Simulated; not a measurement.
# Ni6C2, PBE: a self-consistent calculation at fixed positions

Program: an electronic-structure code (development build), plane waves with its own PAW datasets. The cell is strained, with displaced atoms. It was generated, and needn't be a real material.

## Input

Lengths are in Å, energies in eV and positions fractional. Keys for the starting density, mixing and convergence are left out.

```yaml
crystal:
  lattice:
    - [4.405092, -3.1e-05, 0.004468]
    - [-2.202573, 3.815943, -0.002692]
    - [-2.198329, 1.271491, 4.160143]
  atoms:
    - { symbol: Ni, position: [0.650403, 0.73263, 0.789752] }
    - { symbol: Ni, position: [0.202242, 0.099235, 0.709772] }
    - { symbol: Ni, position: [0.916349, 0.430328, 0.738432] }
    - { symbol: Ni, position: [0.422434, 0.240183, 0.220831] }
    - { symbol: Ni, position: [0.738821, 0.919415, 0.272715] }
    - { symbol: Ni, position: [0.092513, 0.609533, 0.212428] }
    - { symbol: C, position: [0.011747, 0.001431, 0.988787] }
    - { symbol: C, position: [0.469313, 0.465798, 0.485814] }
kpoints:
  mp_grid: { grid: [5, 5, 4], shift: [0.0, 0.0, 0.5] }
magnetization:
  spin_polarized: false
scf:
  occupations: { method: fermi_dirac, width: 0.0865 }
  lower_state_search: "off"
hamiltonian:
  pseudopotentials: { kind: paw }
  xc: pbe
basis:
  ecutwfc: 420
```

## Result

- Free energy: -35536.3924 eV per cell, -4442.0491 eV per atom (its zero depends on the PAW datasets)
- Energy extrapolated to zero smearing: -35536.3390 eV per cell
- Valence electrons: 116
- k-points at the start of the run: 50
- Spin: not polarised

Electrons near each atom are the smooth valence density's integral over a sphere (radii in Å: Ni 1.38, C 1.06). The spheres may overlap, only waves up to 11 Å⁻¹ are summed, and the values aren't ionic charges.

| Atom | Electrons |
|---|---|
| Ni 1 | 19.10 |
| Ni 2 | 19.28 |
| Ni 3 | 18.61 |
| Ni 4 | 18.84 |
| Ni 5 | 18.51 |
| Ni 6 | 19.14 |
| C 7 | 5.08 |
| C 8 | 4.61 |

Long-wave Fourier components of the smooth valence density, as its integral over the cell times exp(-iG·r), in electrons:

| h k l | d, Å | Re | Im |
|---|---|---|---|
| 0 0 1 | 4.162 | 3.08 | -0.22 |
| 1 0 0 | 3.650 | 6.82 | 4.28 |
| 0 1 0 | 3.650 | -0.51 | 1.01 |
| 1 -1 -1 | 3.647 | -3.26 | -12.0 |
| 1 -1 0 | 3.258 | 12.3 | -4.59 |
| 0 1 1 | 3.256 | 0.44 | -0.18 |
| 1 0 -1 | 3.253 | 6.85 | -9.46 |
| 1 0 1 | 2.418 | -3.94 | 9.63 |
| 0 1 -1 | 2.417 | -3.83 | 8.76 |
| 1 -1 -2 | 2.414 | 13.0 | -4.84 |
| 1 -2 -1 | 2.203 | -29.5 | 0.03 |
| 1 1 0 | 2.203 | -30.9 | 2.83 |
| 2 -1 -1 | 2.203 | -28.3 | -0.21 |
| 1 -1 1 | 2.091 | -0.38 | 7.71 |

This state isn't known to be the ground state.
